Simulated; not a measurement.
# GeRbI3, PBE: a self-consistent calculation at fixed positions

Program: an electronic-structure code (development build), plane waves with its own PAW datasets. The cell is strained, with displaced atoms. It was generated, and needn't be a real material.

## Input

Lengths are in Å, energies in eV and positions fractional. Keys for the starting density, mixing and convergence are left out.

```yaml
crystal:
  lattice:
    - [5.996452, 0.027064, -0.028747]
    - [0.027064, 5.900574, -0.088706]
    - [-0.028747, -0.088706, 6.057453]
  atoms:
    - { symbol: Ge, position: [0.042948, 0.001102, 0.045623] }
    - { symbol: Rb, position: [0.506187, 0.53469, 0.521892] }
    - { symbol: I, position: [0.525146, 0.996917, 0.00622] }
    - { symbol: I, position: [0.041855, 0.495797, 0.00778] }
    - { symbol: I, position: [0.006698, 0.95169, 0.434103] }
kpoints:
  mp_grid: { grid: [3, 3, 3], shift: [0.0, 0.5, 0.5] }
magnetization:
  spin_polarized: false
scf:
  occupations: { method: cold, width: 0.0119 }
  lower_state_search: "off"
hamiltonian:
  pseudopotentials: { kind: paw }
  xc: pbe
basis:
  ecutwfc: 420
```

## Result

- Free energy: -30104.3909 eV per cell, -6020.8782 eV per atom (its zero depends on the PAW datasets)
- Energy extrapolated to zero smearing: -30104.3909 eV per cell
- Valence electrons: 74
- k-points at the start of the run: 14
- Spin: not polarised

Electrons near each atom are the smooth valence density's integral over a sphere (radii in Å: Ge 1.40, Rb 1.40, I 1.40). The spheres may overlap, only waves up to 11 Å⁻¹ are summed, and the values aren't ionic charges.

| Atom | Electrons |
|---|---|
| Ge 1 | 12.75 |
| Rb 2 | 7.42 |
| I 3 | 15.09 |
| I 4 | 15.11 |
| I 5 | 15.21 |

Long-wave Fourier components of the smooth valence density, as the integral over the cell of the density times exp(-iG·r), in electrons:

| h k l | d, Å | Re | Im |
|---|---|---|---|
| 0 0 1 | 6.055 | 21.0 | -9.73 |
| 1 0 0 | 5.996 | 19.3 | -5.17 |
| 0 1 0 | 5.899 | 19.5 | 5.69 |
| 0 1 -1 | 4.289 | 3.72 | 3.81 |
| 1 0 -1 | 4.281 | 5.20 | 5.23 |
| 1 0 1 | 4.241 | 2.87 | -13.0 |
| 1 1 0 | 4.224 | 3.49 | 3.54 |
| 1 -1 0 | 4.186 | 3.55 | -0.25 |
| 0 1 1 | 4.164 | 6.40 | -13.5 |
| 1 1 -1 | 3.510 | -28.5 | 5.72 |
| 1 -1 1 | 3.467 | -29.2 | -0.17 |
| 1 -1 -1 | 3.420 | -24.5 | 10.7 |
| 1 1 1 | 3.420 | -26.3 | -5.47 |
| 0 0 2 | 3.028 | 39.3 | -0.50 |

This state isn't known to be the ground state.
